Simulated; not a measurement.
# Al4Cu2Mg2, PBE: a self-consistent calculation at fixed positions

Program: an electronic-structure code (development build), plane waves with its own PAW datasets. The cell is strained, with displaced atoms. It was generated, and needn't be a real material.

## Input

Lengths are in Å, energies in eV and positions fractional. Keys for the starting density, mixing and convergence are left out.

```yaml
crystal:
  lattice:
    - [4.007999, 0.005406, -0.004152]
    - [1.997757, -4.748952, -0.029039]
    - [0.007373, -0.041464, -7.166508]
  atoms:
    - { symbol: Al, position: [0.355399, 0.326843, 0.938722] }
    - { symbol: Al, position: [0.671352, 0.640595, 0.389403] }
    - { symbol: Al, position: [0.659703, 0.708831, 0.033298] }
    - { symbol: Al, position: [0.32328, 0.262938, 0.524916] }
    - { symbol: Cu, position: [0.718416, 0.496632, 0.751331] }
    - { symbol: Cu, position: [0.234592, 0.578282, 0.266191] }
    - { symbol: Mg, position: [0.014659, 0.836912, 0.706073] }
    - { symbol: Mg, position: [0.903015, 0.134094, 0.274782] }
kpoints:
  mp_grid: { grid: [5, 4, 3], shift: [0.5, 0.0, 0.0] }
magnetization:
  spin_polarized: false
scf:
  occupations: { method: fermi_dirac, width: 0.0105 }
  lower_state_search: "off"
hamiltonian:
  pseudopotentials: { kind: paw }
  xc: pbe
basis:
  ecutwfc: 420
```

## Result

- Free energy: -19247.4816 eV per cell, -2405.9352 eV per atom (its zero depends on the PAW datasets)
- Energy extrapolated to zero smearing: -19247.4806 eV per cell
- Valence electrons: 70
- k-points at the start of the run: 31
- Spin: not polarised

Electrons near each atom are the smooth valence density's integral over a sphere (radii in Å: Al 1.40, Cu 1.40, Mg 1.40). The spheres may overlap, only waves up to 11 Å⁻¹ are summed, and the values aren't ionic charges.

| Atom | Electrons |
|---|---|
| Al 1 | 2.08 |
| Al 2 | 2.59 |
| Al 3 | 2.20 |
| Al 4 | 2.09 |
| Cu 5 | 18.79 |
| Cu 6 | 19.04 |
| Mg 7 | 8.95 |
| Mg 8 | 9.04 |

Long-wave Fourier components of the smooth valence density, as the integral over the cell of the density times exp(-iG·r), in electrons:

| h k l | d, Å | Re | Im |
|---|---|---|---|
| 0 0 1 | 7.166 | -5.28 | -0.88 |
| 0 1 0 | 4.751 | -24.2 | 8.37 |
| 0 1 1 | 3.981 | -3.80 | -4.00 |
| 0 1 -1 | 3.939 | 2.30 | 1.81 |
| 1 0 0 | 3.696 | 10.3 | 3.56 |
| 1 1 0 | 3.689 | 19.3 | 3.33 |
| 0 0 2 | 3.583 | -42.2 | 2.78 |
| 1 1 1 | 3.289 | 17.7 | -8.00 |
| 1 0 -1 | 3.289 | 20.9 | 4.70 |
| 1 0 1 | 3.282 | -27.6 | -1.84 |
| 1 1 -1 | 3.272 | -23.3 | 2.65 |
| 0 1 2 | 2.877 | 22.2 | -10.4 |
| 0 1 -2 | 2.845 | 15.4 | -3.01 |
| 1 1 2 | 2.579 | -16.7 | -0.97 |

This state isn't known to be the ground state.
